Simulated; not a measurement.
# Ta6Al2C4, r2SCAN with spin-orbit coupling: a self-consistent calculation at fixed positions

Program: an electronic-structure code (development build), plane waves with its own PAW datasets. The cell is strained, with displaced atoms. It was generated, and needn't be a real material.

## Input

Lengths are in Å, energies in eV and positions fractional. Keys for the starting density, mixing and convergence are left out.

```yaml
crystal:
  lattice:
    - [1.560917, 2.714114, -0.009286]
    - [-1.541755, 2.703051, -0.00976]
    - [0.002931, -0.068098, 19.21378]
  atoms:
    - { symbol: Ta, position: [0.355231, 0.306836, 0.113556] }
    - { symbol: Ta, position: [0.544291, 0.764558, 0.629321] }
    - { symbol: Ta, position: [0.266827, 0.392284, 0.362697] }
    - { symbol: Ta, position: [0.596899, 0.734877, 0.873915] }
    - { symbol: Ta, position: [0.050973, 0.001671, 0.500865] }
    - { symbol: Ta, position: [0.027708, 0.036218, 0.996577] }
    - { symbol: Al, position: [0.038618, 0.943234, 0.746513] }
    - { symbol: Al, position: [0.870299, 0.126188, 0.249365] }
    - { symbol: C, position: [0.674774, 0.64648, 0.068515] }
    - { symbol: C, position: [0.338259, 0.316516, 0.560549] }
    - { symbol: C, position: [0.649506, 0.659113, 0.436835] }
    - { symbol: C, position: [0.367586, 0.459807, 0.939599] }
kpoints:
  mp_grid: { grid: [7, 7, 1], shift: [0.0, 0.5, 0.5] }
magnetization:
  noncollinear: true
  spin_orbit: true
scf:
  occupations: { method: gaussian, width: 0.0629 }
hamiltonian:
  pseudopotentials: { kind: paw_fr }
  xc: r2scan
basis:
  ecutwfc: 500
```

## Result

- Free energy: -61612.3102 eV per cell, -5134.3592 eV per atom (its zero depends on the PAW datasets)
- Energy extrapolated to zero smearing: -61612.3070 eV per cell
- Valence electrons: 100
- k-points at the start of the run: 25
- Spin: spinor wavefunctions, with every site's spin moment under 0.01 μB

Electrons near each atom are the smooth valence density's integral over a sphere (radii in Å: Ta 1.40, Al 1.40, C 1.06). The spheres may overlap, only waves up to 11 Å⁻¹ are summed, and the values aren't ionic charges.

| Atom | Electrons |
|---|---|
| Ta 1 | 11.95 |
| Ta 2 | 11.51 |
| Ta 3 | 11.29 |
| Ta 4 | 11.61 |
| Ta 5 | 11.95 |
| Ta 6 | 12.13 |
| Al 7 | 2.07 |
| Al 8 | 2.04 |
| C 9 | 4.46 |
| C 10 | 4.30 |
| C 11 | 4.12 |
| C 12 | 4.49 |

Long-wave Fourier components of the smooth valence density, as the integral over the cell of the density times exp(-iG·r), in electrons:

| h k l | d, Å | Re | Im |
|---|---|---|---|
| 0 0 1 | 19.213 | 1.43 | 0.40 |
| 0 0 2 | 9.607 | 28.6 | 0.08 |
| 0 0 3 | 6.404 | 3.68 | 0.33 |
| 0 0 4 | 4.803 | -15.7 | -4.13 |
| 0 0 5 | 3.843 | -5.69 | -0.09 |
| 0 0 6 | 3.202 | 7.09 | 1.06 |
| 0 0 7 | 2.745 | -4.71 | 1.94 |
| 1 1 0 | 2.708 | -1.46 | -5.12 |
| 1 0 0 | 2.701 | -7.62 | -7.99 |
| 1 1 -1 | 2.685 | -10.3 | -1.06 |
| 0 1 0 | 2.684 | -0.02 | 1.99 |
| 1 1 1 | 2.679 | 12.3 | 2.15 |
| 1 0 -1 | 2.675 | 5.94 | 7.03 |
| 1 0 1 | 2.673 | -9.11 | -1.70 |

This state isn't known to be the ground state.
